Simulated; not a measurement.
# SC2OH6, r2SCAN: a self-consistent calculation at fixed positions

Program: an electronic-structure code (development build), plane waves with its own PAW datasets. The system is an isolated atom, molecule or cluster in a periodic box.

## Input

Lengths are in Å, energies in eV and positions fractional. Keys for the starting density, mixing and convergence are left out.

```yaml
crystal:
  lattice:
    - [11.677234, 0.0, 0.0]
    - [0.0, 10.266916, 0.0]
    - [0.0, 0.0, 10.211656]
  atoms:
    - { symbol: S, position: [0.476421925, 0.604380789, 0.453738026] }
    - { symbol: C, position: [0.622149435, 0.566658314, 0.467505146] }
    - { symbol: C, position: [0.437140196, 0.457529083, 0.497843019] }
    - { symbol: O, position: [0.462052732, 0.43305754, 0.617963289] }
    - { symbol: H, position: [0.669358179, 0.623939458, 0.378095567] }
    - { symbol: H, position: [0.641226891, 0.458843361, 0.455999734] }
    - { symbol: H, position: [0.663515322, 0.601323766, 0.549985672] }
    - { symbol: H, position: [0.330641821, 0.462380508, 0.497855409] }
    - { symbol: H, position: [0.446716613, 0.376060542, 0.436992066] }
    - { symbol: H, position: [0.531822809, 0.39134364, 0.621904433] }
kpoints:
  mp_grid: { grid: [1, 1, 1], shift: [0.0, 0.0, 0.0] }
magnetization:
  spin_polarized: false
scf:
  occupations: { method: methfessel_paxton, width: 0.0252 }
  lower_state_search: "off"
hamiltonian:
  pseudopotentials: { kind: paw }
  xc: r2scan
basis:
  ecutwfc: 500
```

## Result

- Free energy: -2071.6433 eV per cell, -207.1643 eV per atom (its zero depends on the PAW datasets)
- Energy extrapolated to zero smearing: -2071.6433 eV per cell
- Valence electrons: 26
- k-points at the start of the run: 1
- Spin: not polarised

Electrons near each atom are the smooth valence density's integral over a sphere (radii in Å: S 1.32, C 1.06, O 0.95, H 0.66). The spheres may overlap, only waves up to 11 Å⁻¹ are summed, and the values aren't ionic charges.

| Atom | Electrons |
|---|---|
| S 1 | 6.07 |
| C 2 | 4.48 |
| C 3 | 5.25 |
| O 4 | 6.22 |
| H 5 | 0.74 |
| H 6 | 0.82 |
| H 7 | 0.95 |
| H 8 | 0.74 |
| H 9 | 0.95 |
| H 10 | 1.19 |

Long-wave Fourier components of the smooth valence density, as its integral over the cell times exp(-iG·r), in electrons:

| h k l | d, Å | Re | Im |
|---|---|---|---|
| 1 0 0 | 11.677 | -21.6 | 0.23 |
| 0 1 0 | 10.267 | -21.7 | 1.23 |
| 0 0 1 | 10.212 | -22.2 | 1.19 |
| 1 1 0 | 7.710 | 15.4 | -0.51 |
| 1 -1 0 | 7.710 | 20.6 | 0.34 |
| 1 0 1 | 7.687 | 19.8 | -1.99 |
| 1 0 -1 | 7.687 | 16.8 | 1.31 |
| 0 1 1 | 7.240 | 21.6 | -2.84 |
| 0 1 -1 | 7.240 | 15.4 | -0.10 |
| 1 1 1 | 6.153 | -17.1 | 2.69 |
| 1 1 -1 | 6.153 | -8.87 | -0.72 |
| 1 -1 1 | 6.153 | -16.0 | 1.14 |
| 1 -1 -1 | 6.153 | -18.9 | -2.29 |
| 2 0 0 | 5.839 | 12.1 | 1.79 |

This state isn't known to be the ground state.
